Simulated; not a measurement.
# LaBi3, a composed functional: a self-consistent calculation at fixed positions

Program: an electronic-structure code (development build), plane waves with its own PAW datasets. The cell is a known structure type with other elements put in, at an estimated volume. It was generated, and needn't be a real material.

## Input

Lengths are in Å, energies in eV and positions fractional. Keys for the starting density, mixing and convergence are left out.

```yaml
crystal:
  lattice:
    - [5.08406, 0.0, 0.0]
    - [0.0, 5.08406, 0.0]
    - [0.0, 0.0, 5.08406]
  atoms:
    - { symbol: La, position: [0.0, 0.0, 0.0] }
    - { symbol: Bi, position: [0.0, 0.5, 0.5] }
    - { symbol: Bi, position: [0.5, 0.0, 0.5] }
    - { symbol: Bi, position: [0.5, 0.5, 0.0] }
kpoints:
  mp_grid: { grid: [4, 4, 4], shift: [0.0, 0.0, 0.0] }
magnetization:
  spin_polarized: false
scf:
  occupations: { method: fermi_dirac }
  lower_state_search: "off"
hamiltonian:
  pseudopotentials: { kind: paw }
  xc: { exchange: r2scan, correlation: pbe }
basis:
  ecutwfc: 500
```

## Result

- Free energy: -43493.9755 eV per cell, -10873.4939 eV per atom (its zero depends on the PAW datasets)
- Energy extrapolated to zero smearing: -43493.9364 eV per cell
- Valence electrons: 56
- k-points at the start of the run: 10
- Spin: not polarised

Electrons near each atom are the smooth valence density's integral over a sphere (radii in Å: La 1.40, Bi 1.40). The spheres may overlap, only waves up to 11 Å⁻¹ are summed, and the values aren't ionic charges.

| Atom | Electrons |
|---|---|
| La 1 | 8.11 |
| Bi 2 | 12.80 |
| Bi 3 | 12.80 |
| Bi 4 | 12.80 |

Long-wave Fourier components of the smooth valence density, as its integral over the cell times exp(-iG·r), in electrons:

| h k l | d, Å | Re | Im |
|---|---|---|---|
| 0 0 1 | 5.084 | -4.42 | 0.00 |
| 0 1 0 | 5.084 | -4.42 | 0.00 |
| 1 0 0 | 5.084 | -4.42 | 0.00 |
| 0 1 1 | 3.595 | -4.32 | 0.00 |
| 0 1 -1 | 3.595 | -4.32 | 0.00 |
| 1 0 1 | 3.595 | -4.32 | 0.00 |
| 1 0 -1 | 3.595 | -4.32 | 0.00 |
| 1 1 0 | 3.595 | -4.32 | 0.00 |
| 1 -1 0 | 3.595 | -4.32 | 0.00 |
| 1 1 1 | 2.935 | 26.8 | 0.00 |
| 1 1 -1 | 2.935 | 26.8 | 0.00 |
| 1 -1 1 | 2.935 | 26.8 | 0.00 |
| 1 -1 -1 | 2.935 | 26.8 | 0.00 |
| 0 0 2 | 2.542 | 22.1 | 0.00 |

This state isn't known to be the ground state.
